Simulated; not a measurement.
# Pb3Fe, PBE: a self-consistent calculation at fixed positions

Program: an electronic-structure code (development build), plane waves with its own PAW datasets. The cell is a known structure type with other elements put in, at an estimated volume. It was generated, and needn't be a real material.

## Input

Lengths are in Å, energies in eV and positions fractional. Keys for the starting density, mixing and convergence are left out.

```yaml
crystal:
  lattice:
    - [4.608485, 0.0, 0.0]
    - [0.0, 4.608485, 0.0]
    - [0.0, 0.0, 4.608485]
  atoms:
    - { symbol: Pb, position: [0.0, 0.5, 0.5] }
    - { symbol: Pb, position: [0.5, 0.0, 0.5] }
    - { symbol: Pb, position: [0.5, 0.5, 0.0] }
    - { symbol: Fe, position: [0.0, 0.0, 0.0] }
kpoints:
  mp_grid: { grid: [4, 4, 4], shift: [0.0, 0.0, 0.0] }
magnetization:
  spin_polarized: false
scf:
  occupations: { method: fermi_dirac }
  lower_state_search: "off"
hamiltonian:
  pseudopotentials: { kind: paw }
  xc: pbe
basis:
  ecutwfc: 420
```

## Result

- Free energy: -40196.4505 eV per cell, -10049.1126 eV per atom (its zero depends on the PAW datasets)
- Energy extrapolated to zero smearing: -40196.2961 eV per cell
- Valence electrons: 58
- k-points at the start of the run: 10
- Spin: not polarised

Electrons near each atom are the smooth valence density's integral over a sphere (radii in Å: Pb 1.40, Fe 1.40). The spheres may overlap, only waves up to 11 Å⁻¹ are summed, and the values aren't ionic charges.

| Atom | Electrons |
|---|---|
| Pb 1 | 12.04 |
| Pb 2 | 12.04 |
| Pb 3 | 12.04 |
| Fe 4 | 15.11 |

Long-wave Fourier components of the smooth valence density, as its integral over the cell times exp(-iG·r), in electrons:

| h k l | d, Å | Re | Im |
|---|---|---|---|
| 0 0 1 | 4.609 | 3.32 | 0.00 |
| 0 1 0 | 4.609 | 3.32 | 0.00 |
| 1 0 0 | 4.609 | 3.32 | 0.00 |
| 0 1 1 | 3.259 | 3.85 | 0.00 |
| 0 1 -1 | 3.259 | 3.85 | 0.00 |
| 1 0 1 | 3.259 | 3.85 | 0.00 |
| 1 0 -1 | 3.259 | 3.85 | 0.00 |
| 1 1 0 | 3.259 | 3.85 | 0.00 |
| 1 -1 0 | 3.259 | 3.85 | 0.00 |
| 1 1 1 | 2.661 | 30.1 | 0.00 |
| 1 1 -1 | 2.661 | 30.1 | 0.00 |
| 1 -1 1 | 2.661 | 30.1 | 0.00 |
| 1 -1 -1 | 2.661 | 30.1 | 0.00 |
| 0 0 2 | 2.304 | 25.6 | 0.00 |

This state isn't known to be the ground state.
